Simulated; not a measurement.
# Nb2B2O8, PBE: a self-consistent calculation at fixed positions

Program: an electronic-structure code (development build), plane waves with its own PAW datasets. The cell is a slab in vacuum. It was generated, and needn't be a real material.

## Input

Lengths are in Å, energies in eV and positions fractional. Keys for the starting density, mixing and convergence are left out.

```yaml
crystal:
  lattice:
    - [6.271326, 0.0, 0.0]
    - [-0.000334, -5.526991, 0.0]
    - [0.0, 0.0, 20.6753569]
  atoms:
    - { symbol: Nb, position: [0.511778, 0.605292, 0.49416804] }
    - { symbol: Nb, position: [0.007318, 0.87799, 0.5035889] }
    - { symbol: B, position: [0.001893, 0.373521, 0.49753719] }
    - { symbol: B, position: [0.501525, 0.146444, 0.49160638] }
    - { symbol: O, position: [0.012717, 0.204205, 0.43978554] }
    - { symbol: O, position: [0.700016, 0.945938, 0.49997643] }
    - { symbol: O, position: [0.00901, 0.216727, 0.55372327] }
    - { symbol: O, position: [0.33233, 0.948928, 0.49556026] }
    - { symbol: O, position: [0.495246, 0.277568, 0.56021446] }
    - { symbol: O, position: [0.187785, 0.556093, 0.50541757] }
    - { symbol: O, position: [0.505722, 0.313024, 0.4424027] }
    - { symbol: O, position: [0.811107, 0.53284, 0.49504929] }
kpoints:
  mp_grid: { grid: [3, 3, 1], shift: [0.0, 0.0, 0.0] }
magnetization:
  spin_polarized: false
scf:
  occupations: { method: fermi_dirac }
hamiltonian:
  pseudopotentials: { kind: paw }
  xc: pbe
basis:
  ecutwfc: 420
efield:
  axis: 3
  dipole_correction: true
```

## Result

- Free energy: -13958.6092 eV per cell, -1163.2174 eV per atom (its zero depends on the PAW datasets)
- Energy extrapolated to zero smearing: -13958.5955 eV per cell
- Valence electrons: 80
- k-points at the start of the run: 5
- Spin: not polarised

Electrons near each atom are the smooth valence density's integral over a sphere (radii in Å: Nb 1.40, B 1.15, O 0.95). The spheres may overlap, only waves up to 11 Å⁻¹ are summed, and the values aren't ionic charges.

| Atom | Electrons |
|---|---|
| Nb 1 | 11.56 |
| Nb 2 | 11.32 |
| B 3 | 4.72 |
| B 4 | 4.47 |
| O 5 | 5.64 |
| O 6 | 5.75 |
| O 7 | 5.71 |
| O 8 | 5.79 |
| O 9 | 5.55 |
| O 10 | 5.81 |
| O 11 | 5.87 |
| O 12 | 5.87 |

Long-wave Fourier components of the smooth valence density, as the integral over the cell of the density times exp(-iG·r), in electrons:

| h k l | d, Å | Re | Im |
|---|---|---|---|
| 0 0 1 | 20.675 | -77.5 | -0.64 |
| 0 0 2 | 10.338 | 70.3 | 1.19 |
| 0 0 3 | 6.892 | -59.9 | -1.56 |
| 1 0 0 | 6.271 | -0.23 | 0.00 |
| 1 0 1 | 6.001 | 0.50 | 0.35 |
| 1 0 -1 | 6.001 | -0.14 | -0.46 |
| 0 1 0 | 5.527 | -1.37 | -5.57 |
| 1 0 2 | 5.362 | -0.66 | -0.71 |
| 1 0 -2 | 5.362 | 0.57 | 1.10 |
| 0 1 1 | 5.340 | 1.36 | 4.50 |
| 0 1 -1 | 5.340 | 1.28 | 3.67 |
| 0 0 4 | 5.169 | 47.8 | 1.73 |
| 0 1 2 | 4.874 | -1.28 | -0.74 |
| 0 1 -2 | 4.874 | -1.08 | 0.86 |

This state isn't known to be the ground state.
